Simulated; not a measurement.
# Ba2HgN2, PBE: a self-consistent calculation at fixed positions

Program: an electronic-structure code (development build), plane waves with its own PAW datasets. The cell is a known structure type with other elements put in, then strained and with its atoms displaced. It was generated, and needn't be a real material.

## Input

Lengths are in Å, energies in eV and positions fractional. Keys for the starting density, mixing and convergence are left out.

```yaml
crystal:
  lattice:
    - [-0.000104, 4.441256, -0.002]
    - [4.447048, -0.000104, 0.001469]
    - [2.221163, 2.22372, -6.990309]
  atoms:
    - { symbol: Ba, position: [0.325419, 0.354324, 0.310057] }
    - { symbol: Ba, position: [0.627305, 0.646339, 0.678414] }
    - { symbol: Hg, position: [0.001484, 0.9994, 0.996838] }
    - { symbol: "N", position: [0.159594, 0.150349, 0.718428] }
    - { symbol: "N", position: [0.834069, 0.845511, 0.306243] }
kpoints:
  mp_grid: { grid: [4, 4, 3], shift: [0.5, 0.0, 0.5] }
magnetization:
  spin_polarized: false
scf:
  occupations: { method: fermi_dirac, width: 0.0401 }
  lower_state_search: "off"
hamiltonian:
  pseudopotentials: { kind: paw }
  xc: pbe
basis:
  ecutwfc: 420
```

## Result

- Free energy: -26481.5967 eV per cell, -5296.3193 eV per atom (its zero depends on the PAW datasets)
- Energy extrapolated to zero smearing: -26481.5967 eV per cell
- Valence electrons: 50
- k-points at the start of the run: 24
- Spin: not polarised

Electrons near each atom are the smooth valence density's integral over a sphere (radii in Å: Ba 1.40, Hg 1.40, N 1.02). The spheres may overlap, only waves up to 11 Å⁻¹ are summed, and the values aren't ionic charges.

| Atom | Electrons |
|---|---|
| Ba 1 | 7.33 |
| Ba 2 | 7.37 |
| Hg 3 | 18.86 |
| N 4 | 4.69 |
| N 5 | 4.59 |

Long-wave Fourier components of the smooth valence density, as its integral over the cell times exp(-iG·r), in electrons:

| h k l | d, Å | Re | Im |
|---|---|---|---|
| 0 0 1 | 6.990 | 9.05 | 0.33 |
| 0 1 0 | 4.239 | 13.8 | 0.19 |
| 0 1 1 | 4.237 | 15.7 | -0.21 |
| 1 0 1 | 4.234 | 15.9 | -1.26 |
| 1 0 0 | 4.232 | 13.7 | -0.96 |
| 0 0 2 | 3.495 | 1.17 | 1.18 |
| 0 1 -1 | 3.218 | 13.8 | -1.11 |
| 1 0 2 | 3.216 | 14.2 | 2.95 |
| 0 1 2 | 3.216 | 14.1 | 2.06 |
| 1 0 -1 | 3.214 | 13.6 | -0.21 |
| 1 -1 0 | 3.143 | 27.4 | 0.98 |
| 1 1 1 | 3.142 | 27.2 | 1.20 |
| 1 -1 1 | 2.867 | 8.16 | -0.24 |
| 1 1 2 | 2.866 | 7.81 | -0.15 |

This state isn't known to be the ground state.
